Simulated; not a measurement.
# O2Na5VIr, a composed functional: a self-consistent calculation at fixed positions

Program: an electronic-structure code (development build), plane waves with its own PAW datasets. The cell is a known structure type with other elements put in, at an estimated volume. It was generated, and needn't be a real material.

## Input

Lengths are in Å, energies in eV and positions fractional. Keys for the starting density, mixing and convergence are left out.

```yaml
crystal:
  lattice:
    - [4.4607736, 0.0, 0.0]
    - [0.0, 4.4607736, 0.0]
    - [0.0, 0.0, 8.03125616]
  atoms:
    - { symbol: O, position: [0.0, 0.0, 0.2198] }
    - { symbol: O, position: [0.0, 0.0, 0.7802] }
    - { symbol: Na, position: [0.5, 0.0, 0.2622] }
    - { symbol: Na, position: [0.0, 0.5, 0.2622] }
    - { symbol: Na, position: [0.5, 0.0, 0.7378] }
    - { symbol: Na, position: [0.0, 0.5, 0.7378] }
    - { symbol: V, position: [0.0, 0.0, 0.0] }
    - { symbol: Na, position: [0.0, 0.0, 0.5] }
    - { symbol: Ir, position: [0.5, 0.5, 0.5] }
kpoints:
  mp_grid: { grid: [4, 4, 3], shift: [0.5, 0.5, 0.0] }
magnetization:
  spin_polarized: false
scf:
  occupations: { method: fermi_dirac }
  lower_state_search: "off"
hamiltonian:
  pseudopotentials: { kind: paw }
  xc: { exchange: slater, correlation: lda }
basis:
  ecutwfc: 420
```

## Result

- Free energy: -22965.6767 eV per cell, -2551.7419 eV per atom (its zero depends on the PAW datasets)
- Energy extrapolated to zero smearing: -22965.4866 eV per cell
- Valence electrons: 87
- k-points at the start of the run: 6
- Spin: not polarised

Electrons near each atom are the smooth valence density's integral over a sphere (radii in Å: O 0.95, Na 1.40, V 1.40, Ir 1.40). The spheres may overlap, only waves up to 11 Å⁻¹ are summed, and the values aren't ionic charges.

| Atom | Electrons |
|---|---|
| O 1 | 5.70 |
| O 2 | 5.70 |
| Na 3 | 8.52 |
| Na 4 | 8.52 |
| Na 5 | 8.52 |
| Na 6 | 8.52 |
| V 7 | 13.00 |
| Na 8 | 8.53 |
| Ir 9 | 15.83 |

Long-wave Fourier components of the smooth valence density, as its integral over the cell times exp(-iG·r), in electrons:

| h k l | d, Å | Re | Im |
|---|---|---|---|
| 0 0 1 | 8.031 | -12.7 | 0.00 |
| 0 1 0 | 4.461 | 15.2 | 0.00 |
| 1 0 0 | 4.461 | 15.2 | 0.00 |
| 0 0 2 | 4.016 | -8.88 | 0.00 |
| 0 1 1 | 3.900 | 16.7 | 0.00 |
| 0 1 -1 | 3.900 | 16.7 | 0.00 |
| 1 0 1 | 3.900 | 16.7 | 0.00 |
| 1 0 -1 | 3.900 | 16.7 | 0.00 |
| 1 1 0 | 3.154 | 7.95 | 0.00 |
| 1 -1 0 | 3.154 | 7.95 | 0.00 |
| 0 1 2 | 2.985 | -3.48 | 0.00 |
| 0 1 -2 | 2.985 | -3.48 | 0.00 |
| 1 0 2 | 2.985 | -3.48 | 0.00 |
| 1 0 -2 | 2.985 | -3.48 | 0.00 |

This state isn't known to be the ground state.
